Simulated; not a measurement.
# O2Mg2Bi2, PBE: a self-consistent calculation at fixed positions

Program: an electronic-structure code (development build), plane waves with its own PAW datasets. The cell is a known structure type with other elements put in, then strained and with its atoms displaced. It was generated, and needn't be a real material.

## Input

Lengths are in Å, energies in eV and positions fractional. Keys for the starting density, mixing and convergence are left out.

```yaml
crystal:
  lattice:
    - [3.53576, -0.018718, 0.091386]
    - [-0.018718, 3.521276, -0.005728]
    - [0.188502, -0.011814, 7.693964]
  atoms:
    - { symbol: O, position: [0.988355, 0.011579, 0.996615] }
    - { symbol: O, position: [0.503955, 0.509859, 0.0061] }
    - { symbol: Mg, position: [0.994879, 0.495495, 0.655789] }
    - { symbol: Mg, position: [0.505974, 0.001447, 0.345171] }
    - { symbol: Bi, position: [0.998303, 0.521399, 0.146463] }
    - { symbol: Bi, position: [0.493367, 0.993711, 0.842736] }
kpoints:
  mp_grid: { grid: [5, 5, 3], shift: [0.0, 0.0, 0.5] }
magnetization:
  spin_polarized: false
scf:
  occupations: { method: fermi_dirac, width: 0.0171 }
  lower_state_search: "off"
hamiltonian:
  pseudopotentials: { kind: paw }
  xc: pbe
basis:
  ecutwfc: 420
```

## Result

- Free energy: -29767.8073 eV per cell, -4961.3012 eV per atom (its zero depends on the PAW datasets)
- Energy extrapolated to zero smearing: -29767.8054 eV per cell
- Valence electrons: 62
- k-points at the start of the run: 38
- Spin: not polarised

Electrons near each atom are the smooth valence density's integral over a sphere (radii in Å: O 0.95, Mg 1.40, Bi 1.40). The spheres may overlap, only waves up to 11 Å⁻¹ are summed, and the values aren't ionic charges.

| Atom | Electrons |
|---|---|
| O 1 | 5.92 |
| O 2 | 5.92 |
| Mg 3 | 9.05 |
| Mg 4 | 9.02 |
| Bi 5 | 13.34 |
| Bi 6 | 13.22 |

Long-wave Fourier components of the smooth valence density, as its integral over the cell times exp(-iG·r), in electrons:

| h k l | d, Å | Re | Im |
|---|---|---|---|
| 0 0 1 | 7.686 | 16.4 | 0.46 |
| 0 0 2 | 3.843 | -2.51 | -0.57 |
| 1 0 0 | 3.532 | -0.01 | 0.73 |
| 0 1 0 | 3.521 | 0.08 | 1.25 |
| 1 0 1 | 3.273 | 0.90 | -1.55 |
| 0 1 -1 | 3.205 | -1.21 | -0.92 |
| 0 1 1 | 3.198 | 0.29 | 2.81 |
| 1 0 -1 | 3.150 | 0.09 | 1.32 |
| 1 0 2 | 2.668 | 1.08 | -24.5 |
| 0 1 -2 | 2.600 | -1.31 | -25.5 |
| 0 1 2 | 2.593 | -0.22 | 24.8 |
| 0 0 3 | 2.562 | 8.23 | -1.61 |
| 1 0 -2 | 2.538 | 0.45 | 24.1 |
| 1 -1 0 | 2.507 | -17.7 | -0.06 |

This state isn't known to be the ground state.
